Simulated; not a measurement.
# GdInPd2, PBE with spin-orbit coupling: a self-consistent calculation at fixed positions

Program: an electronic-structure code (development build), plane waves with its own PAW datasets. The cell is strained, with displaced atoms. It was generated, and needn't be a real material.

## Input

Lengths are in Å, energies in eV and positions fractional. Keys for the starting density, mixing and convergence are left out.

```yaml
crystal:
  lattice:
    - [-0.018008, 3.359523, 3.390027]
    - [3.34732, -0.006568, 3.378587]
    - [3.347301, 3.348064, -0.00655]
  atoms:
    - { symbol: Gd, position: [0.491455, 0.473691, 0.549363], spin: 7, spin_axis: [0.70703, 0.70719, -0.00138] }
    - { symbol: In, position: [0.935301, 0.047036, 0.929314] }
    - { symbol: Pd, position: [0.22993, 0.326603, 0.194905], spin: -1, spin_axis: [0.70703, 0.70719, -0.00138] }
    - { symbol: Pd, position: [0.742344, 0.777056, 0.708199], spin: 1, spin_axis: [0.70703, 0.70719, -0.00138] }
kpoints:
  mp_grid: { grid: [5, 5, 5], shift: [0.5, 0.5, 0.5] }
magnetization:
  noncollinear: true
  spin_orbit: true
scf:
  occupations: { method: fermi_dirac, width: 0.0149 }
hamiltonian:
  pseudopotentials: { kind: paw_fr }
  xc: pbe
basis:
  ecutwfc: 420
```

## Result

- Free energy: -28893.7071 eV per cell, -7223.4268 eV per atom (its zero depends on the PAW datasets)
- Energy extrapolated to zero smearing: -28893.7064 eV per cell
- Valence electrons: 67
- k-points at the start of the run: 125
- Spin: spinor wavefunctions
- Total spin moment of the cell: about (2.5, 2.8, 6.1) μB

Electrons near each atom are the smooth valence density's integral over a sphere (radii in Å: Gd 1.40, In 1.40, Pd 1.40). The spheres may overlap, only waves up to 11 Å⁻¹ are summed, and the values aren't ionic charges. The spin moments are the program's own, under a smooth weight round each atom that overlaps its neighbours', so an atom can show some of a neighbour's spin and they needn't add up to the total.

| Atom | Electrons | Spin moment (x, y, z), μB |
|---|---|---|
| Gd 1 | 15.99 | 2.29, 2.58, 5.66 |
| In 2 | 11.66 | 0.01, 0.01, 0.02 |
| Pd 3 | 17.40 | 0.02, 0.02, 0.04 |
| Pd 4 | 17.38 | 0.01, 0.01, 0.03 |

Long-wave Fourier components of the smooth valence density, as its integral over the cell times exp(-iG·r), in electrons:

| h k l | d, Å | Re | Im |
|---|---|---|---|
| 1 0 0 | 3.904 | -3.10 | 3.06 |
| 0 1 0 | 3.886 | -7.71 | -3.38 |
| 0 0 1 | 3.886 | -2.60 | 8.15 |
| 1 1 1 | 3.876 | -2.70 | 6.10 |
| 1 1 0 | 3.388 | -5.07 | 9.44 |
| 1 0 1 | 3.357 | -6.88 | -6.32 |
| 0 1 1 | 3.356 | -5.69 | 0.11 |
| 1 0 -1 | 2.391 | 31.9 | -1.34 |
| 2 1 1 | 2.386 | 30.1 | 7.40 |
| 0 1 -1 | 2.383 | 26.4 | -11.0 |
| 1 -1 0 | 2.380 | 29.4 | 10.2 |
| 1 2 1 | 2.378 | 31.4 | -2.54 |
| 1 1 2 | 2.367 | 27.9 | 8.46 |
| 2 1 0 | 2.044 | -1.04 | 0.40 |

This state isn't known to be the ground state.
